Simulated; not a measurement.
# Rh8Sm4, r2SCAN: a self-consistent calculation at fixed positions

Program: an electronic-structure code (development build), plane waves with its own PAW datasets. The cell matches entry 1522390 of the Crystallography Open Database, at 1.031 times its volume per atom.

## Input

Lengths are in Å, energies in eV and positions fractional. Keys for the starting density, mixing and convergence are left out.

```yaml
crystal:
  lattice:
    - [0.0, 7.58084372, 7.58084372]
    - [3.79042186, 0.0, 3.79042186]
    - [3.79042186, 3.79042186, 0.0]
  atoms:
    - { symbol: Rh, position: [0.3125, 0.625, 0.625], spin: 1.0 }
    - { symbol: Rh, position: [0.8125, 0.625, 0.625], spin: 1.0 }
    - { symbol: Rh, position: [0.0625, 0.625, 0.625], spin: 1.0 }
    - { symbol: Rh, position: [0.5625, 0.625, 0.625], spin: 1.0 }
    - { symbol: Rh, position: [0.3125, 0.625, 0.125], spin: 1.0 }
    - { symbol: Rh, position: [0.8125, 0.625, 0.125], spin: 1.0 }
    - { symbol: Rh, position: [0.3125, 0.125, 0.625], spin: 1.0 }
    - { symbol: Rh, position: [0.8125, 0.125, 0.625], spin: 1.0 }
    - { symbol: Sm, position: [0.0, 0.0, 0.0], spin: 5.0 }
    - { symbol: Sm, position: [0.5, 0.0, 0.0], spin: 5.0 }
    - { symbol: Sm, position: [0.125, 0.25, 0.25], spin: 5.0 }
    - { symbol: Sm, position: [0.625, 0.25, 0.25], spin: 5.0 }
kpoints:
  mp_grid: { grid: [2, 4, 4], shift: [0.5, 0.0, 0.0] }
magnetization:
  spin_polarized: true
scf:
  occupations: { method: fermi_dirac, width: 0.0142 }
hamiltonian:
  pseudopotentials: { kind: paw }
  xc: r2scan
basis:
  ecutwfc: 500
```

## Result

- Free energy: -84362.1093 eV per cell, -7030.1758 eV per atom (its zero depends on the PAW datasets)
- Energy extrapolated to zero smearing: -84362.1039 eV per cell
- Valence electrons: 200
- k-points at the start of the run: 16 (the crystal's symmetry wasn't imposed)
- Spin: collinear
- Total spin moment of the cell: about 20.8 μB

Electrons near each atom are the smooth valence density's integral over a sphere (radii in Å: Rh 1.40, Sm 1.40). The spheres may overlap, only waves up to 11 Å⁻¹ are summed, and the values aren't ionic charges. The spin moments are the program's own, from other spheres that don't overlap.

| Atom | Electrons | Spin moment, μB |
|---|---|---|
| Rh 1 | 16.39 | -0.23 |
| Rh 2 | 16.39 | -0.23 |
| Rh 3 | 16.39 | -0.22 |
| Rh 4 | 16.39 | -0.22 |
| Rh 5 | 16.39 | -0.25 |
| Rh 6 | 16.39 | -0.26 |
| Rh 7 | 16.39 | -0.26 |
| Rh 8 | 16.39 | -0.25 |
| Sm 9 | 13.80 | 5.47 |
| Sm 10 | 13.80 | 5.47 |
| Sm 11 | 13.80 | 5.47 |
| Sm 12 | 13.80 | 5.47 |

Long-wave Fourier components of the smooth valence density, as its integral over the cell times exp(-iG·r), in electrons:

| h k l | d, Å | Re | Im |
|---|---|---|---|
| 0 0 1 | 4.377 | -15.3 | 15.3 |
| 0 1 0 | 4.377 | -15.3 | 15.3 |
| 2 0 0 | 4.377 | -15.3 | 15.3 |
| 2 1 1 | 4.377 | -15.3 | -15.3 |
| 3 0 1 | 2.918 | 0.02 | -0.01 |
| 3 1 0 | 2.918 | -0.02 | 0.01 |
| 0 1 -1 | 2.680 | 30.6 | 0.00 |
| 2 0 -1 | 2.680 | 30.5 | 0.00 |
| 2 1 2 | 2.680 | 30.6 | 0.00 |
| 2 2 1 | 2.680 | 30.6 | 0.00 |
| 2 -1 0 | 2.680 | 30.5 | 0.00 |
| 4 1 1 | 2.680 | 30.6 | 0.00 |
| 0 1 2 | 2.286 | 35.5 | 35.5 |
| 0 2 1 | 2.286 | 35.5 | 35.5 |

This state isn't known to be the ground state. An open f shell has many self-consistent states, and a run often ends in a higher one.
